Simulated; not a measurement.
# Cl6Ga2, a composed functional: a self-consistent calculation at fixed positions

Program: an electronic-structure code (development build), plane waves with its own PAW datasets. The cell is a crystal's, with a point defect. It was generated, and needn't be a real material.

## Input

Lengths are in Å, energies in eV and positions fractional. Keys for the starting density, mixing and convergence are left out.

```yaml
crystal:
  lattice:
    - [0.033759, 6.573038, -0.026486]
    - [6.097153, -3.257099, 0.070158]
    - [-1.942325, 3.299477, -5.67173]
  atoms:
    - { symbol: Cl, position: [0.748379, 0.004606, 0.006619] }
    - { symbol: Ga, position: [0.267362, 0.002535, 0.999555] }
    - { symbol: Cl, position: [0.299715, 0.171943, 0.557581] }
    - { symbol: Cl, position: [0.6875, 0.824519, 0.431499] }
    - { symbol: Cl, position: [0.162398, 0.543028, 0.191435] }
    - { symbol: Cl, position: [0.811523, 0.442128, 0.812958] }
    - { symbol: Ga, position: [0.356049, 0.917297, 0.233905] }
    - { symbol: Cl, position: [0.652796, 0.102392, 0.776651] }
kpoints:
  mp_grid: { grid: [4, 3, 3], shift: [0.0, 0.5, 0.5] }
magnetization:
  spin_polarized: false
scf:
  occupations: { method: fermi_dirac }
  lower_state_search: "off"
hamiltonian:
  pseudopotentials: { kind: paw }
  xc:
    exchange: { pbe: { weight: 1.0, kappa: 0.634, mu: 0.1759 } }
    correlation: pbesol
basis:
  ecutwfc: 420
```

## Result

- Free energy: -13963.0610 eV per cell, -1745.3826 eV per atom (its zero depends on the PAW datasets)
- Energy extrapolated to zero smearing: -13963.0097 eV per cell
- Valence electrons: 68
- k-points at the start of the run: 19
- Spin: not polarised

Electrons near each atom are the smooth valence density's integral over a sphere (radii in Å: Cl 1.28, Ga 1.40). The spheres may overlap, only waves up to 11 Å⁻¹ are summed, and the values aren't ionic charges.

| Atom | Electrons |
|---|---|
| Cl 1 | 6.24 |
| Ga 2 | 11.87 |
| Cl 3 | 6.28 |
| Cl 4 | 6.16 |
| Cl 5 | 6.16 |
| Cl 6 | 6.23 |
| Ga 7 | 12.55 |
| Cl 8 | 6.52 |

Long-wave Fourier components of the smooth valence density, as its integral over the cell times exp(-iG·r), in electrons:

| h k l | d, Å | Re | Im |
|---|---|---|---|
| 0 1 0 | 5.759 | 25.8 | 1.54 |
| 0 0 1 | 5.640 | 12.7 | -6.55 |
| 1 0 0 | 5.482 | -10.2 | -9.43 |
| 1 -1 1 | 5.466 | -8.23 | -0.47 |
| 0 1 -1 | 4.944 | -5.84 | 5.01 |
| 1 0 1 | 4.812 | -14.6 | -1.86 |
| 1 -1 0 | 4.753 | -16.4 | -7.94 |
| 0 1 1 | 3.486 | 21.3 | -5.45 |
| 1 1 0 | 3.479 | -11.9 | -11.5 |
| 1 -2 1 | 3.449 | -8.81 | -0.28 |
| 1 -1 2 | 3.419 | 18.0 | -2.41 |
| 1 0 -1 | 3.405 | 16.1 | -8.48 |
| 2 -1 1 | 3.286 | 15.2 | 2.36 |
| 0 2 -1 | 3.006 | 9.77 | 4.25 |

This state isn't known to be the ground state.
